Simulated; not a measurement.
# Sn2Se2Re3, PBE: a self-consistent calculation at fixed positions

Program: an electronic-structure code (development build), plane waves with its own PAW datasets. The cell is a slab in vacuum. It was generated, and needn't be a real material.

## Input

Lengths are in Å, energies in eV and positions fractional. Keys for the starting density, mixing and convergence are left out.

```yaml
crystal:
  lattice:
    - [5.652549, 0.0, 0.0]
    - [-0.163602, -5.664538, 0.0]
    - [0.0, 0.0, 16.86487]
  atoms:
    - { symbol: Sn, position: [0.103898, 0.947302, 0.184902] }
    - { symbol: Se, position: [0.103581, 0.31987, 0.051146] }
    - { symbol: Se, position: [0.607315, 0.979229, 0.080433] }
    - { symbol: Re, position: [0.353945, 0.653701, 0.065743] }
    - { symbol: Re, position: [0.116827, 0.435533, 0.190626] }
    - { symbol: Re, position: [0.855664, 0.660214, 0.064271] }
    - { symbol: Sn, position: [0.607594, 0.429849, 0.183495] }
kpoints:
  mp_grid: { grid: [3, 3, 1], shift: [0.5, 0.0, 0.0] }
magnetization:
  spin_polarized: false
scf:
  occupations: { method: gaussian, width: 0.0419 }
  lower_state_search: "off"
hamiltonian:
  pseudopotentials: { kind: paw }
  xc: pbe
basis:
  ecutwfc: 420
```

## Result

- Free energy: -55583.7148 eV per cell, -7940.5307 eV per atom (its zero depends on the PAW datasets)
- Energy extrapolated to zero smearing: -55583.7076 eV per cell
- Valence electrons: 105
- k-points at the start of the run: 5
- Spin: not polarised

Electrons near each atom are the smooth valence density's integral over a sphere (radii in Å: Sn 1.40, Se 1.40, Re 1.40). The spheres may overlap, only waves up to 11 Å⁻¹ are summed, and the values aren't ionic charges.

| Atom | Electrons |
|---|---|
| Sn 1 | 12.19 |
| Se 2 | 15.39 |
| Se 3 | 15.34 |
| Re 4 | 13.75 |
| Re 5 | 13.55 |
| Re 6 | 13.67 |
| Sn 7 | 12.29 |

Long-wave Fourier components of the smooth valence density, as its integral over the cell times exp(-iG·r), in electrons:

| h k l | d, Å | Re | Im |
|---|---|---|---|
| 0 0 1 | 16.865 | 72.1 | -63.0 |
| 0 0 2 | 8.432 | 11.5 | -70.2 |
| 0 1 0 | 5.665 | -16.8 | 3.74 |
| 1 0 0 | 5.650 | 9.70 | -7.94 |
| 0 0 3 | 5.622 | -16.1 | -36.1 |
| 0 1 1 | 5.370 | -10.5 | 16.6 |
| 0 1 -1 | 5.370 | -9.39 | -4.52 |
| 1 0 1 | 5.357 | -1.61 | -10.1 |
| 1 0 -1 | 5.357 | 10.5 | 3.57 |
| 0 1 2 | 4.702 | 5.46 | 16.9 |
| 0 1 -2 | 4.702 | -3.12 | -0.14 |
| 1 0 2 | 4.694 | -6.39 | 0.25 |
| 1 0 -2 | 4.694 | -0.36 | 7.05 |
| 0 0 4 | 4.216 | -4.49 | -14.2 |

This state isn't known to be the ground state.
